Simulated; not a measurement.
# O6Ti2HgTl, PBE: a self-consistent calculation at fixed positions

Program: an electronic-structure code (development build), plane waves with its own PAW datasets. The cell is a crystal's, with a point defect. It was generated, and needn't be a real material.

## Input

Lengths are in Å, energies in eV and positions fractional. Keys for the starting density, mixing and convergence are left out.

```yaml
crystal:
  lattice:
    - [2.675395, 4.66516, -0.017684]
    - [-2.711341, 4.685914, -0.000788]
    - [-2.713606, 1.559894, 4.560654]
  atoms:
    - { symbol: O, position: [0.637962, 0.122576, 0.721097] }
    - { symbol: O, position: [0.292658, 0.819595, 0.840168] }
    - { symbol: O, position: [0.856189, 0.450981, 0.735918] }
    - { symbol: O, position: [0.70655, 0.06798, 0.265958] }
    - { symbol: O, position: [0.352699, 0.874974, 0.254754] }
    - { symbol: O, position: [0.219242, 0.458998, 0.302316] }
    - { symbol: Ti, position: [0.97031, 0.006284, 0.013682] }
    - { symbol: Ti, position: [0.476568, 0.020731, 0.484379] }
    - { symbol: Hg, position: [0.254753, 0.48888, 0.76777] }
    - { symbol: Tl, position: [0.732317, 0.497912, 0.273095] }
kpoints:
  mp_grid: { grid: [4, 5, 4], shift: [0.5, 0.0, 0.5] }
magnetization:
  spin_polarized: false
scf:
  occupations: { method: fermi_dirac }
  lower_state_search: "off"
hamiltonian:
  pseudopotentials: { kind: paw }
  xc: pbe
basis:
  ecutwfc: 420
```

## Result

- Free energy: -33663.2668 eV per cell, -3366.3267 eV per atom (its zero depends on the PAW datasets)
- Energy extrapolated to zero smearing: -33663.2372 eV per cell
- Valence electrons: 93
- k-points at the start of the run: 40
- Spin: not polarised

Electrons near each atom are the smooth valence density's integral over a sphere (radii in Å: O 0.95, Ti 1.40, Hg 1.40, Tl 1.40). The spheres may overlap, only waves up to 11 Å⁻¹ are summed, and the values aren't ionic charges.

| Atom | Electrons |
|---|---|
| O 1 | 5.71 |
| O 2 | 5.65 |
| O 3 | 5.68 |
| O 4 | 5.78 |
| O 5 | 5.75 |
| O 6 | 5.77 |
| Ti 7 | 11.69 |
| Ti 8 | 12.46 |
| Hg 9 | 18.62 |
| Tl 10 | 11.39 |

Long-wave Fourier components of the smooth valence density, as its integral over the cell times exp(-iG·r), in electrons:

| h k l | d, Å | Re | Im |
|---|---|---|---|
| 0 0 1 | 4.555 | -0.59 | 4.13 |
| 0 1 1 | 4.435 | 3.93 | -6.46 |
| 1 1 0 | 4.429 | 2.17 | 9.24 |
| 1 0 0 | 4.394 | -6.70 | -7.35 |
| 1 0 -1 | 3.859 | 0.64 | -5.40 |
| 0 1 0 | 3.857 | -2.20 | -2.93 |
| 1 1 1 | 3.851 | 3.14 | 1.08 |
| 0 1 2 | 2.765 | 23.7 | -2.71 |
| 1 1 -1 | 2.764 | 27.4 | -1.14 |
| 1 0 1 | 2.744 | 24.1 | 0.35 |
| 1 2 1 | 2.707 | 20.7 | -1.03 |
| 1 -1 -1 | 2.693 | 20.2 | 7.26 |
| 2 1 0 | 2.689 | 20.9 | 0.34 |
| 1 0 -2 | 2.364 | -3.64 | 5.92 |

This state isn't known to be the ground state.
